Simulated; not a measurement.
# BrRbCl2, PBE: a self-consistent calculation at fixed positions

Program: an electronic-structure code (development build), plane waves with its own PAW datasets. The cell is a known structure type with other elements put in, then strained and with its atoms displaced. It was generated, and needn't be a real material.

## Input

Lengths are in Å, energies in eV and positions fractional. Keys for the starting density, mixing and convergence are left out.

```yaml
crystal:
  lattice:
    - [5.294786, -0.112198, 0.038739]
    - [1.64675, 4.853472, -0.1242]
    - [1.761701, 1.046385, 4.632769]
  atoms:
    - { symbol: Br, position: [0.516306, 0.492294, 0.53647] }
    - { symbol: Rb, position: [0.962426, 0.959569, 0.019358] }
    - { symbol: Cl, position: [0.260794, 0.256161, 0.309874] }
    - { symbol: Cl, position: [0.724667, 0.722096, 0.683341] }
kpoints:
  mp_grid: { grid: [4, 4, 4], shift: [0.0, 0.0, 0.0] }
magnetization:
  spin_polarized: false
scf:
  occupations: { method: fermi_dirac }
  lower_state_search: "off"
hamiltonian:
  pseudopotentials: { kind: paw }
  xc: pbe
basis:
  ecutwfc: 420
```

## Result

- Free energy: -8213.3404 eV per cell, -2053.3351 eV per atom (its zero depends on the PAW datasets)
- Energy extrapolated to zero smearing: -8213.3403 eV per cell
- Valence electrons: 30
- k-points at the start of the run: 36
- Spin: not polarised

Electrons near each atom are the smooth valence density's integral over a sphere (radii in Å: Br 1.40, Rb 1.40, Cl 1.28). The spheres may overlap, only waves up to 11 Å⁻¹ are summed, and the values aren't ionic charges.

| Atom | Electrons |
|---|---|
| Br 1 | 6.00 |
| Rb 2 | 7.45 |
| Cl 3 | 6.14 |
| Cl 4 | 6.21 |

Long-wave Fourier components of the smooth valence density, as its integral over the cell times exp(-iG·r), in electrons:

| h k l | d, Å | Re | Im |
|---|---|---|---|
| 1 0 0 | 4.835 | 0.07 | 1.79 |
| 0 1 0 | 4.789 | 0.12 | 1.15 |
| 0 0 1 | 4.648 | -2.58 | 0.10 |
| 1 0 1 | 3.974 | 1.10 | -1.21 |
| 1 1 0 | 3.862 | -0.26 | 1.32 |
| 1 1 1 | 3.793 | 6.38 | 3.82 |
| 0 1 1 | 3.732 | 1.13 | -0.66 |
| 1 -1 0 | 3.075 | 14.2 | -0.66 |
| 0 1 -1 | 3.043 | 13.3 | 2.64 |
| 1 0 -1 | 2.952 | 12.8 | 1.92 |
| 1 -1 1 | 2.632 | -0.58 | 0.21 |
| 2 1 1 | 2.558 | 8.75 | 1.84 |
| 1 1 -1 | 2.523 | 1.76 | 1.62 |
| 1 -1 -1 | 2.503 | -0.45 | 0.30 |

This state isn't known to be the ground state.
